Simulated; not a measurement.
# Hg2Li2O8Cr, r2SCAN: a self-consistent calculation at fixed positions

Program: an electronic-structure code (development build), plane waves with its own PAW datasets. The cell is a known structure type with other elements put in, at an estimated volume. It was generated, and needn't be a real material.

## Input

Lengths are in Å, energies in eV and positions fractional. Keys for the starting density, mixing and convergence are left out.

```yaml
crystal:
  lattice:
    - [5.10232466, 0.0, 0.0]
    - [-2.50313415, 5.25974044, 0.0]
    - [0.15684457, 2.27309748, 5.62912129]
  atoms:
    - { symbol: Hg, position: [0.2643, 0.5337, 0.6649] }
    - { symbol: Hg, position: [0.7357, 0.4663, 0.3351] }
    - { symbol: Li, position: [0.027, 0.072, 0.254] }
    - { symbol: Li, position: [0.973, 0.928, 0.746] }
    - { symbol: O, position: [0.9678, 0.2421, 0.9231] }
    - { symbol: O, position: [0.0322, 0.7579, 0.0769] }
    - { symbol: O, position: [0.5136, 0.7499, 0.81] }
    - { symbol: O, position: [0.4864, 0.2501, 0.19] }
    - { symbol: O, position: [0.5482, 0.7218, 0.3299] }
    - { symbol: O, position: [0.4518, 0.2782, 0.6701] }
    - { symbol: O, position: [0.0437, 0.7276, 0.543] }
    - { symbol: O, position: [0.9563, 0.2724, 0.457] }
    - { symbol: Cr, position: [0.5, 0.0, 0.0] }
kpoints:
  mp_grid: { grid: [4, 4, 3], shift: [0.5, 0.5, 0.0] }
magnetization:
  spin_polarized: false
scf:
  occupations: { method: gaussian, width: 0.0523 }
  lower_state_search: "off"
hamiltonian:
  pseudopotentials: { kind: paw }
  xc: r2scan
basis:
  ecutwfc: 500
```

## Result

- Free energy: -35978.6374 eV per cell, -2767.5875 eV per atom (its zero depends on the PAW datasets)
- Energy extrapolated to zero smearing: -35978.6314 eV per cell
- Valence electrons: 108
- k-points at the start of the run: 24
- Spin: not polarised

Electrons near each atom are the smooth valence density's integral over a sphere (radii in Å: Hg 1.40, Li 1.40, O 0.95, Cr 1.40). The spheres may overlap, only waves up to 11 Å⁻¹ are summed, and the values aren't ionic charges.

| Atom | Electrons |
|---|---|
| Hg 1 | 19.48 |
| Hg 2 | 19.48 |
| Li 3 | 3.11 |
| Li 4 | 3.11 |
| O 5 | 5.65 |
| O 6 | 5.65 |
| O 7 | 5.65 |
| O 8 | 5.65 |
| O 9 | 5.59 |
| O 10 | 5.59 |
| O 11 | 5.60 |
| O 12 | 5.60 |
| Cr 13 | 12.92 |

Long-wave Fourier components of the smooth valence density, as its integral over the cell times exp(-iG·r), in electrons:

| h k l | d, Å | Re | Im |
|---|---|---|---|
| 0 0 1 | 5.629 | -7.55 | 0.00 |
| 0 1 0 | 4.877 | -18.9 | 0.00 |
| 0 1 1 | 4.646 | 23.4 | 0.00 |
| 1 -1 0 | 4.521 | -10.8 | 0.00 |
| 1 0 0 | 4.519 | -9.54 | 0.00 |
| 1 0 1 | 3.916 | 16.9 | 0.00 |
| 1 -1 -1 | 3.820 | 19.0 | 0.00 |
| 1 -1 1 | 3.289 | -32.2 | 0.00 |
| 1 0 -1 | 3.230 | -31.0 | 0.00 |
| 0 1 -1 | 3.148 | 29.5 | 0.00 |
| 0 1 2 | 2.965 | 20.1 | 0.00 |
| 1 1 1 | 2.862 | -30.7 | 0.00 |
| 1 -2 -1 | 2.825 | -30.0 | 0.00 |
| 0 0 2 | 2.815 | -4.60 | 0.00 |

This state isn't known to be the ground state.
